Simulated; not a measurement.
# Na4Zr2S6, a composed functional +U: a self-consistent calculation at fixed positions

Program: an electronic-structure code (development build), plane waves with its own PAW datasets. The cell is a known structure type with other elements put in, at an estimated volume. It was generated, and needn't be a real material.

## Input

Lengths are in Å, energies in eV and positions fractional. Keys for the starting density, mixing and convergence are left out.

```yaml
crystal:
  lattice:
    - [6.733449, 0.0, 0.0]
    - [3.366725, -5.838897, 0.0]
    - [2.275157, 0.0, -6.679416]
  atoms:
    - { symbol: Na, position: [0.0, 0.0, 0.0] }
    - { symbol: Na, position: [0.1571, 0.6858, 0.5] }
    - { symbol: Na, position: [0.8429, 0.3142, 0.5] }
    - { symbol: Zr, position: [0.66845, 0.6631, 0.0] }
    - { symbol: Zr, position: [0.33155, 0.3369, 0.0] }
    - { symbol: Na, position: [0.5, 0.0, 0.5] }
    - { symbol: S, position: [0.92427, 0.6392, 0.22441] }
    - { symbol: S, position: [0.43653, 0.6392, 0.77559] }
    - { symbol: S, position: [0.07573, 0.3608, 0.77559] }
    - { symbol: S, position: [0.56347, 0.3608, 0.22441] }
    - { symbol: S, position: [0.28513, 0.0, 0.22275] }
    - { symbol: S, position: [0.71487, 0.0, 0.77725] }
kpoints:
  mp_grid: { grid: [3, 3, 3], shift: [0.0, 0.0, 0.0] }
magnetization:
  spin_polarized: false
scf:
  occupations: { method: fermi_dirac }
  lower_state_search: "off"
hamiltonian:
  pseudopotentials: { kind: paw }
  xc: { exchange: r2scan, correlation: pbe }
  hubbard:
    projectors: all-electron-ortho-atomic
    sites: [{ species: Zr, l: d, u_eff: 5.19 }]
basis:
  ecutwfc: 500
```

## Result

- Free energy: -19791.6858 eV per cell, -1649.3072 eV per atom (its zero depends on the PAW datasets)
- Energy extrapolated to zero smearing: -19791.6858 eV per cell
- Valence electrons: 96
- k-points at the start of the run: 10
- Spin: not polarised

Electrons near each atom are the smooth valence density's integral over a sphere (radii in Å: Na 1.40, Zr 1.40, S 1.32). The spheres may overlap, only waves up to 11 Å⁻¹ are summed, and the values aren't ionic charges.

| Atom | Electrons |
|---|---|
| Na 1 | 8.31 |
| Na 2 | 8.24 |
| Na 3 | 8.24 |
| Zr 4 | 9.62 |
| Zr 5 | 9.62 |
| Na 6 | 8.25 |
| S 7 | 5.47 |
| S 8 | 5.47 |
| S 9 | 5.47 |
| S 10 | 5.47 |
| S 11 | 5.47 |
| S 12 | 5.47 |

Eigenvalues of the Hubbard occupation matrices (for one spin):

- Zr 4 4d: 0.11 0.12 0.12 0.35 0.35
- Zr 5 4d: 0.11 0.12 0.12 0.35 0.35

Long-wave Fourier components of the smooth valence density, as its integral over the cell times exp(-iG·r), in electrons:

| h k l | d, Å | Re | Im |
|---|---|---|---|
| 0 0 1 | 6.679 | 8.44 | 0.00 |
| 0 1 0 | 5.839 | -2.74 | 0.00 |
| 1 0 0 | 5.595 | -2.62 | 0.00 |
| 1 1 0 | 5.595 | -2.62 | 0.00 |
| 1 0 1 | 5.050 | -3.02 | 0.00 |
| 1 1 1 | 5.050 | -3.02 | 0.00 |
| 0 1 1 | 4.396 | -2.58 | 0.00 |
| 0 1 -1 | 4.396 | -2.58 | 0.00 |
| 1 0 -1 | 3.793 | 0.20 | 0.00 |
| 1 1 -1 | 3.793 | 0.20 | 0.00 |
| 0 0 2 | 3.340 | 22.3 | 0.00 |
| 2 1 1 | 3.323 | -2.50 | 0.00 |
| 1 2 0 | 3.322 | -1.90 | 0.00 |
| 1 -1 0 | 3.322 | -1.90 | 0.00 |

This state isn't known to be the ground state.
